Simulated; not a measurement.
# O8Se2CdAg3, PBE: a self-consistent calculation at fixed positions

Program: an electronic-structure code (development build), plane waves with its own PAW datasets. The cell is a crystal's, with a point defect. It was generated, and needn't be a real material.

## Input

Lengths are in Å, energies in eV and positions fractional. Keys for the starting density, mixing and convergence are left out.

```yaml
crystal:
  lattice:
    - [-2.947844, 4.990373, -0.062853]
    - [2.956146, -0.073808, 6.625863]
    - [3.011824, 5.027648, -0.084913]
  atoms:
    - { symbol: O, position: [0.814379, 0.115341, 0.237599] }
    - { symbol: O, position: [0.324555, 0.123913, 0.134704] }
    - { symbol: O, position: [0.114561, 0.368939, 0.310588] }
    - { symbol: O, position: [0.254851, 0.392844, 0.813065] }
    - { symbol: O, position: [0.228021, 0.919637, 0.712436] }
    - { symbol: O, position: [0.736109, 0.892585, 0.822726] }
    - { symbol: O, position: [0.846074, 0.611234, 0.692934] }
    - { symbol: O, position: [0.736548, 0.617984, 0.185996] }
    - { symbol: Se, position: [0.112361, 0.258074, 0.121785] }
    - { symbol: Se, position: [0.864891, 0.764303, 0.921326] }
    - { symbol: Cd, position: [0.463503, 0.239537, 0.491821] }
    - { symbol: Ag, position: [0.826746, 0.25314, 0.803205] }
    - { symbol: Ag, position: [0.552094, 0.762044, 0.529975] }
    - { symbol: Ag, position: [0.193465, 0.7615, 0.187215] }
kpoints:
  mp_grid: { grid: [4, 3, 4], shift: [0.0, 0.5, 0.5] }
magnetization:
  spin_polarized: false
scf:
  occupations: { method: fermi_dirac }
  lower_state_search: "off"
hamiltonian:
  pseudopotentials: { kind: paw }
  xc: pbe
basis:
  ecutwfc: 420
```

## Result

- Free energy: -46484.1760 eV per cell, -3320.2983 eV per atom (its zero depends on the PAW datasets)
- Energy extrapolated to zero smearing: -46484.1519 eV per cell
- Valence electrons: 157
- k-points at the start of the run: 24
- Spin: not polarised

Electrons near each atom are the smooth valence density's integral over a sphere (radii in Å: O 0.95, Se 1.40, Cd 1.40, Ag 1.40). The spheres may overlap, only waves up to 11 Å⁻¹ are summed, and the values aren't ionic charges.

| Atom | Electrons |
|---|---|
| O 1 | 5.98 |
| O 2 | 5.66 |
| O 3 | 6.04 |
| O 4 | 5.90 |
| O 5 | 5.68 |
| O 6 | 5.97 |
| O 7 | 5.54 |
| O 8 | 6.19 |
| Se 9 | 19.67 |
| Se 10 | 19.04 |
| Cd 11 | 18.57 |
| Ag 12 | 17.89 |
| Ag 13 | 17.88 |
| Ag 14 | 17.81 |

Long-wave Fourier components of the smooth valence density, as its integral over the cell times exp(-iG·r), in electrons:

| h k l | d, Å | Re | Im |
|---|---|---|---|
| 0 1 0 | 6.635 | 4.83 | -2.54 |
| 1 0 1 | 5.007 | 11.0 | -2.80 |
| 0 0 1 | 4.835 | 5.37 | 0.50 |
| 1 -1 0 | 4.769 | 5.23 | 1.89 |
| 0 1 1 | 4.767 | 0.05 | 2.82 |
| 1 0 0 | 4.741 | 6.68 | 2.83 |
| 1 -1 1 | 4.053 | 2.94 | 3.23 |
| 1 1 1 | 3.943 | 1.23 | 0.59 |
| 0 1 -1 | 3.390 | 3.64 | 1.60 |
| 1 -2 0 | 3.354 | -14.9 | -6.91 |
| 1 1 0 | 3.325 | -15.6 | -3.09 |
| 0 2 1 | 3.321 | -15.0 | 5.55 |
| 0 2 0 | 3.317 | -70.4 | 4.94 |
| 1 -1 -1 | 2.980 | 3.46 | 0.48 |

This state isn't known to be the ground state.
